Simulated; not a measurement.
# LaB6, a composed functional: a self-consistent calculation at fixed positions

Program: an electronic-structure code (development build), plane waves with its own PAW datasets. The cell is a known structure type with other elements put in, at an estimated volume, with no exact symmetry. It was generated, and needn't be a real material.

## Input

Lengths are in Å, energies in eV and positions fractional. Keys for the starting density, mixing and convergence are left out.

```yaml
crystal:
  lattice:
    - [4.20781288, 0.01636723, -0.02814273]
    - [0.01636723, 4.20785029, -0.0216292]
    - [-0.02814273, -0.0216292, 4.17583462]
  atoms:
    - { symbol: La, position: [0.006675, 0.995887, 0.998735] }
    - { symbol: B, position: [0.202831, 0.502895, 0.496219] }
    - { symbol: B, position: [0.498401, 0.203653, 0.503473] }
    - { symbol: B, position: [0.808206, 0.488407, 0.498438] }
    - { symbol: B, position: [0.504866, 0.810575, 0.495088] }
    - { symbol: B, position: [0.500888, 0.50293, 0.20109] }
    - { symbol: B, position: [0.49463, 0.495973, 0.793957] }
kpoints:
  mp_grid: { grid: [4, 4, 4], shift: [0.0, 0.5, 0.0] }
magnetization:
  spin_polarized: false
scf:
  occupations: { method: fermi_dirac }
  lower_state_search: "off"
hamiltonian:
  pseudopotentials: { kind: paw }
  xc: { exchange: { rpw86: 0.33, pbe: 0.67 }, correlation: pbesol }
basis:
  ecutwfc: 420
```

## Result

- Free energy: -7227.6773 eV per cell, -1032.5253 eV per atom (its zero depends on the PAW datasets)
- Energy extrapolated to zero smearing: -7227.6710 eV per cell
- Valence electrons: 29
- k-points at the start of the run: 32
- Spin: not polarised

Electrons near each atom are the smooth valence density's integral over a sphere (radii in Å: La 1.40, B 1.15). The spheres may overlap, only waves up to 11 Å⁻¹ are summed, and the values aren't ionic charges.

| Atom | Electrons |
|---|---|
| La 1 | 8.18 |
| B 2 | 3.56 |
| B 3 | 3.58 |
| B 4 | 3.45 |
| B 5 | 3.42 |
| B 6 | 3.50 |
| B 7 | 3.52 |

Long-wave Fourier components of the smooth valence density, as its integral over the cell times exp(-iG·r), in electrons:

| h k l | d, Å | Re | Im |
|---|---|---|---|
| 0 1 0 | 4.208 | -0.64 | -0.03 |
| 1 0 0 | 4.207 | -0.67 | -0.33 |
| 0 0 1 | 4.175 | -0.82 | -0.02 |
| 1 1 0 | 2.987 | 4.97 | 0.07 |
| 1 0 -1 | 2.984 | 4.95 | -0.18 |
| 0 1 -1 | 2.979 | 4.85 | 0.18 |
| 1 -1 0 | 2.964 | 4.76 | -0.20 |
| 0 1 1 | 2.949 | 5.01 | 0.29 |
| 1 0 1 | 2.944 | 4.90 | -0.15 |
| 1 1 -1 | 2.449 | 4.71 | -0.15 |
| 1 -1 -1 | 2.419 | 4.45 | -0.23 |
| 1 -1 1 | 2.414 | 4.57 | -0.14 |
| 1 1 1 | 2.410 | 4.26 | -0.06 |
| 0 2 0 | 2.104 | 3.32 | 0.27 |

This state isn't known to be the ground state.
